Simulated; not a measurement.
# Dy2Cl4, PBE +U: a self-consistent calculation at fixed positions

Program: an electronic-structure code (development build), plane waves with its own PAW datasets. The cell is a known structure type with other elements put in, at an estimated volume. It was generated, and needn't be a real material.

## Input

Lengths are in Å, energies in eV and positions fractional. Keys for the starting density, mixing and convergence are left out.

```yaml
crystal:
  lattice:
    - [3.38791222, 3.38791222, 0.0]
    - [-3.38791222, 3.38791222, 0.0]
    - [0.0, 0.0, 6.77582444]
  atoms:
    - { symbol: Dy, position: [0.0, 0.0, 0.0], spin: 4.0 }
    - { symbol: Dy, position: [0.5, 0.5, 0.5], spin: -4.0 }
    - { symbol: Cl, position: [0.5, 0.0, 0.25] }
    - { symbol: Cl, position: [0.0, 0.5, 0.75] }
    - { symbol: Cl, position: [0.5, 0.0, 0.75] }
    - { symbol: Cl, position: [0.0, 0.5, 0.25] }
kpoints:
  mp_grid: { grid: [4, 4, 3], shift: [0.0, 0.0, 0.5] }
magnetization:
  spin_polarized: true
scf:
  occupations: { method: gaussian, width: 0.0688 }
hamiltonian:
  pseudopotentials: { kind: paw }
  xc: pbe
  hubbard:
    projectors: all-electron-ortho-atomic
    sites: [{ species: Dy, l: f, u_eff: 2.67 }]
basis:
  ecutwfc: 420
```

## Result

- Free energy: -25541.3858 eV per cell, -4256.8976 eV per atom (its zero depends on the PAW datasets)
- Energy extrapolated to zero smearing: -25541.3858 eV per cell
- Valence electrons: 68
- k-points at the start of the run: 26 (the crystal's symmetry wasn't imposed)
- Spin: collinear
- Total spin moment of the cell: about 0.0 μB

Electrons near each atom are the smooth valence density's integral over a sphere (radii in Å: Dy 1.40, Cl 1.28). The spheres may overlap, only waves up to 11 Å⁻¹ are summed, and the values aren't ionic charges. The spin moments are the program's own, from other spheres that don't overlap.

| Atom | Electrons | Spin moment, μB |
|---|---|---|
| Dy 1 | 17.89 | 4.00 |
| Dy 2 | 17.89 | -4.00 |
| Cl 3 | 6.28 | 0.00 |
| Cl 4 | 6.28 | 0.00 |
| Cl 5 | 6.28 | 0.00 |
| Cl 6 | 6.28 | 0.00 |

Long-wave Fourier components of the smooth valence density, as the integral over the cell of the density times exp(-iG·r), in electrons:

| h k l | d, Å | Re | Im |
|---|---|---|---|
| 0 1 1 | 3.912 | 29.8 | 0.00 |
| 0 1 -1 | 3.912 | 29.8 | 0.00 |
| 1 0 1 | 3.912 | 29.8 | 0.00 |
| 1 0 -1 | 3.912 | 29.8 | 0.00 |
| 0 0 2 | 3.388 | 11.0 | 0.00 |
| 1 1 0 | 3.388 | 11.0 | 0.00 |
| 1 -1 0 | 3.388 | 11.0 | 0.00 |
| 0 2 0 | 2.396 | 30.9 | 0.00 |
| 1 1 2 | 2.396 | 30.9 | 0.00 |
| 1 1 -2 | 2.396 | 30.9 | 0.00 |
| 1 -1 2 | 2.396 | 30.9 | 0.00 |
| 1 -1 -2 | 2.396 | 30.9 | 0.00 |
| 2 0 0 | 2.396 | 30.9 | 0.00 |
| 0 1 3 | 2.043 | 18.1 | 0.00 |

This state isn't known to be the ground state. An open f shell has many self-consistent states, and a run often ends in a higher one.
